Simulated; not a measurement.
# Re4Co4B4, PBE: a self-consistent calculation at fixed positions

Program: an electronic-structure code (development build), plane waves with its own PAW datasets. The cell is strained, with displaced atoms. It was generated, and needn't be a real material.

## Input

Lengths are in Å, energies in eV and positions fractional. Keys for the starting density, mixing and convergence are left out.

```yaml
crystal:
  lattice:
    - [5.436373, 0.014599, -0.056151]
    - [0.008326, 3.228754, 0.03474]
    - [-0.065158, 0.070689, 6.670846]
  atoms:
    - { symbol: Re, position: [0.050494, 0.297036, 0.171159] }
    - { symbol: Re, position: [0.442553, 0.686715, 0.701201] }
    - { symbol: Re, position: [0.501177, 0.25086, 0.311712] }
    - { symbol: Re, position: [0.00285, 0.779483, 0.816838] }
    - { symbol: Co, position: [0.147964, 0.234626, 0.546424] }
    - { symbol: Co, position: [0.330656, 0.760458, 0.060625] }
    - { symbol: Co, position: [0.644076, 0.229376, 0.937024] }
    - { symbol: Co, position: [0.833103, 0.730156, 0.444292] }
    - { symbol: B, position: [0.76543, 0.223607, 0.624471] }
    - { symbol: B, position: [0.696692, 0.733079, 0.152082] }
    - { symbol: B, position: [0.273782, 0.215446, 0.88681] }
    - { symbol: B, position: [0.24249, 0.797222, 0.35891] }
kpoints:
  mp_grid: { grid: [4, 6, 3], shift: [0.5, 0.0, 0.5] }
magnetization:
  spin_polarized: false
scf:
  occupations: { method: fermi_dirac }
  lower_state_search: "off"
hamiltonian:
  pseudopotentials: { kind: paw }
  xc: pbe
basis:
  ecutwfc: 420
```

## Result

- Free energy: -64600.6929 eV per cell, -5383.3911 eV per atom (its zero depends on the PAW datasets)
- Energy extrapolated to zero smearing: -64600.5446 eV per cell
- Valence electrons: 140
- k-points at the start of the run: 36
- Spin: not polarised

Electrons near each atom are the smooth valence density's integral over a sphere (radii in Å: Re 1.40, Co 1.39, B 1.15). The spheres may overlap, only waves up to 11 Å⁻¹ are summed, and the values aren't ionic charges.

| Atom | Electrons |
|---|---|
| Re 1 | 14.15 |
| Re 2 | 14.12 |
| Re 3 | 14.29 |
| Re 4 | 14.11 |
| Co 5 | 17.88 |
| Co 6 | 18.56 |
| Co 7 | 17.68 |
| Co 8 | 17.64 |
| B 9 | 3.12 |
| B 10 | 3.20 |
| B 11 | 3.72 |
| B 12 | 3.50 |

Long-wave Fourier components of the smooth valence density, as its integral over the cell times exp(-iG·r), in electrons:

| h k l | d, Å | Re | Im |
|---|---|---|---|
| 0 0 1 | 6.669 | 1.91 | -0.47 |
| 1 0 0 | 5.436 | -0.70 | -8.80 |
| 1 0 -1 | 4.255 | -13.5 | -3.91 |
| 1 0 1 | 4.172 | -14.8 | -2.25 |
| 0 0 2 | 3.334 | 14.6 | 1.93 |
| 0 1 0 | 3.228 | -1.33 | -0.44 |
| 0 1 1 | 2.930 | -4.57 | 2.53 |
| 0 1 -1 | 2.881 | 9.73 | -1.15 |
| 1 0 -2 | 2.868 | 28.9 | 5.27 |
| 1 0 2 | 2.817 | -21.5 | -0.63 |
| 1 1 0 | 2.782 | 1.10 | 1.07 |
| 1 -1 0 | 2.769 | 0.38 | -2.29 |
| 2 0 0 | 2.718 | 2.91 | -2.78 |
| 1 -1 -1 | 2.583 | -33.3 | 0.07 |

This state isn't known to be the ground state.
